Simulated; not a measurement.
# Er2Cs2Ti2, RPBE: a self-consistent calculation at fixed positions

Program: an electronic-structure code (development build), plane waves with its own PAW datasets. The cell is a known structure type with other elements put in, at an estimated volume. It was generated, and needn't be a real material.

## Input

Lengths are in Å, energies in eV and positions fractional. Keys for the starting density, mixing and convergence are left out.

```yaml
crystal:
  lattice:
    - [4.62172, 0.0, 0.0]
    - [0.0, 4.62172, 0.0]
    - [0.0, 0.0, 8.688972]
  atoms:
    - { symbol: Er, position: [0.25, 0.25, 0.657] }
    - { symbol: Er, position: [0.75, 0.75, 0.343] }
    - { symbol: Cs, position: [0.25, 0.25, 0.254] }
    - { symbol: Cs, position: [0.75, 0.75, 0.746] }
    - { symbol: Ti, position: [0.75, 0.25, 0.0] }
    - { symbol: Ti, position: [0.25, 0.75, 0.0] }
kpoints:
  mp_grid: { grid: [4, 4, 2], shift: [0.5, 0.5, 0.0] }
magnetization:
  spin_polarized: false
scf:
  occupations: { method: fermi_dirac }
  lower_state_search: "off"
hamiltonian:
  pseudopotentials: { kind: paw }
  xc: rpbe
basis:
  ecutwfc: 420
```

## Result

- Free energy: -40557.0874 eV per cell, -6759.5146 eV per atom (its zero depends on the PAW datasets)
- Energy extrapolated to zero smearing: -40556.4375 eV per cell
- Valence electrons: 86
- k-points at the start of the run: 6
- Spin: not polarised

Electrons near each atom are the smooth valence density's integral over a sphere (radii in Å: Er 1.40, Cs 1.40, Ti 1.40). The spheres may overlap, only waves up to 11 Å⁻¹ are summed, and the values aren't ionic charges.

| Atom | Electrons |
|---|---|
| Er 1 | 19.96 |
| Er 2 | 19.96 |
| Cs 3 | 6.80 |
| Cs 4 | 6.80 |
| Ti 5 | 10.59 |
| Ti 6 | 10.59 |

Long-wave Fourier components of the smooth valence density, as its integral over the cell times exp(-iG·r), in electrons:

| h k l | d, Å | Re | Im |
|---|---|---|---|
| 0 0 1 | 8.689 | -0.80 | 0.00 |
| 0 0 2 | 4.345 | -5.44 | 0.00 |
| 0 1 1 | 4.080 | 19.2 | 0.00 |
| 0 1 -1 | 4.080 | -19.2 | 0.00 |
| 1 0 1 | 4.080 | 19.2 | 0.00 |
| 1 0 -1 | 4.080 | -19.2 | 0.00 |
| 1 1 0 | 3.268 | -22.0 | 0.00 |
| 1 -1 0 | 3.268 | 22.0 | 0.00 |
| 0 1 2 | 3.166 | -27.2 | 0.00 |
| 0 1 -2 | 3.166 | 27.2 | 0.00 |
| 1 0 2 | 3.166 | -27.2 | 0.00 |
| 1 0 -2 | 3.166 | 27.2 | 0.00 |
| 1 1 1 | 3.059 | 30.9 | 0.00 |
| 1 1 -1 | 3.059 | 30.9 | 0.00 |

This state isn't known to be the ground state.
